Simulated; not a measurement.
# Al8O, r2SCAN: a self-consistent calculation at fixed positions

Program: an electronic-structure code (development build), plane waves with its own PAW datasets. The cell is a crystal's, with a point defect. It was generated, and needn't be a real material.

## Input

Lengths are in Å, energies in eV and positions fractional. Keys for the starting density, mixing and convergence are left out.

```yaml
crystal:
  lattice:
    - [-4.189873, -4.222119, 0.014536]
    - [4.189519, -0.014181, 4.124113]
    - [-4.197179, -0.00723, 4.131773]
  atoms:
    - { symbol: Al, position: [0.021448, 0.969183, 0.979327] }
    - { symbol: Al, position: [0.9745, 0.506101, 0.021774] }
    - { symbol: Al, position: [0.484914, 0.975665, 0.520302] }
    - { symbol: Al, position: [0.028579, 0.987538, 0.520438] }
    - { symbol: Al, position: [0.549157, 0.535394, 0.488107] }
    - { symbol: Al, position: [0.955347, 0.469567, 0.519475] }
    - { symbol: Al, position: [0.451272, 0.956142, 0.981245] }
    - { symbol: Al, position: [0.481405, 0.474633, 0.977535] }
    - { symbol: O, position: [0.968077, 0.242985, 0.25431] }
kpoints:
  mp_grid: { grid: [4, 4, 4], shift: [0.0, 0.0, 0.5] }
magnetization:
  spin_polarized: false
scf:
  occupations: { method: fermi_dirac }
  lower_state_search: "off"
hamiltonian:
  pseudopotentials: { kind: paw }
  xc: r2scan
basis:
  ecutwfc: 500
```

## Result

- Free energy: -4890.0302 eV per cell, -543.3367 eV per atom (its zero depends on the PAW datasets)
- Energy extrapolated to zero smearing: -4889.9752 eV per cell
- Valence electrons: 30
- k-points at the start of the run: 32
- Spin: not polarised

Electrons near each atom are the smooth valence density's integral over a sphere (radii in Å: Al 1.40, O 0.95). The spheres may overlap, only waves up to 11 Å⁻¹ are summed, and the values aren't ionic charges.

| Atom | Electrons |
|---|---|
| Al 1 | 2.11 |
| Al 2 | 2.18 |
| Al 3 | 2.17 |
| Al 4 | 1.97 |
| Al 5 | 2.07 |
| Al 6 | 2.13 |
| Al 7 | 2.10 |
| Al 8 | 2.02 |
| O 9 | 5.76 |

Long-wave Fourier components of the smooth valence density, as its integral over the cell times exp(-iG·r), in electrons:

| h k l | d, Å | Re | Im |
|---|---|---|---|
| 1 0 1 | 4.837 | 1.18 | -6.46 |
| 0 1 0 | 4.837 | 0.22 | -4.17 |
| 0 0 1 | 4.826 | -0.17 | -4.29 |
| 1 -1 0 | 4.815 | -0.92 | 3.53 |
| 1 0 0 | 4.226 | 4.93 | 0.89 |
| 1 -1 1 | 4.193 | 4.98 | 0.43 |
| 0 1 1 | 4.128 | -5.04 | 0.63 |
| 0 1 -1 | 2.979 | 4.35 | 0.12 |
| 2 -1 1 | 2.974 | 4.17 | 1.57 |
| 1 1 1 | 2.960 | -4.21 | -0.41 |
| 1 -1 -1 | 2.945 | -4.34 | -0.95 |
| 1 0 2 | 2.944 | -4.31 | -1.12 |
| 1 -2 0 | 2.939 | -4.40 | -0.56 |
| 1 1 0 | 2.545 | 0.97 | -4.17 |

This state isn't known to be the ground state.
